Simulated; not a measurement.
# CuAu2Nd, r2SCAN: a self-consistent calculation at fixed positions

Program: an electronic-structure code (development build), plane waves with its own PAW datasets. The cell is a known structure type with other elements put in, then strained and with its atoms displaced. It was generated, and needn't be a real material.

## Input

Lengths are in Å, energies in eV and positions fractional. Keys for the starting density, mixing and convergence are left out.

```yaml
crystal:
  lattice:
    - [0.041939, 3.411379, 3.214893]
    - [3.336044, 0.040855, 3.215978]
    - [3.336142, 3.412561, 0.040757]
  atoms:
    - { symbol: Cu, position: [0.51336, 0.491429, 0.475576] }
    - { symbol: Au, position: [0.215285, 0.263399, 0.21452] }
    - { symbol: Au, position: [0.763737, 0.786751, 0.74661] }
    - { symbol: Nd, position: [0.014381, 0.999405, 0.988991] }
kpoints:
  mp_grid: { grid: [5, 5, 5], shift: [0.5, 0.5, 0.0] }
magnetization:
  spin_polarized: false
scf:
  occupations: { method: fermi_dirac }
  lower_state_search: standard
hamiltonian:
  pseudopotentials: { kind: paw }
  xc: r2scan
basis:
  ecutwfc: 500
```

## Result

- Free energy: -40301.9343 eV per cell, -10075.4836 eV per atom (its zero depends on the PAW datasets)
- Energy extrapolated to zero smearing: -40301.7575 eV per cell
- Valence electrons: 71
- k-points at the start of the run: 63
- Spin: not polarised

Electrons near each atom are the smooth valence density's integral over a sphere (radii in Å: Cu 1.40, Au 1.40, Nd 1.40). The spheres may overlap, only waves up to 11 Å⁻¹ are summed, and the values aren't ionic charges.

| Atom | Electrons |
|---|---|
| Cu 1 | 18.47 |
| Au 2 | 18.09 |
| Au 3 | 18.07 |
| Nd 4 | 11.76 |

Long-wave Fourier components of the smooth valence density, as its integral over the cell times exp(-iG·r), in electrons:

| h k l | d, Å | Re | Im |
|---|---|---|---|
| 1 1 1 | 3.855 | -16.4 | -2.41 |
| 0 1 0 | 3.793 | -5.52 | -1.15 |
| 0 0 1 | 3.791 | -4.59 | -1.52 |
| 1 0 0 | 3.791 | -3.32 | 0.86 |
| 1 0 1 | 3.391 | -1.78 | -3.80 |
| 0 1 1 | 3.315 | -2.84 | 4.57 |
| 1 1 0 | 3.195 | -2.01 | 1.15 |
| 1 1 2 | 2.385 | 33.4 | 6.30 |
| 1 -1 0 | 2.356 | 34.6 | 1.80 |
| 2 1 1 | 2.339 | 32.9 | 1.56 |
| 1 2 1 | 2.315 | 32.9 | 0.12 |
| 0 1 -1 | 2.312 | 33.8 | -6.39 |
| 1 0 -1 | 2.286 | 33.6 | -4.60 |
| 2 1 2 | 2.046 | -0.33 | -0.62 |

This state isn't known to be the ground state.
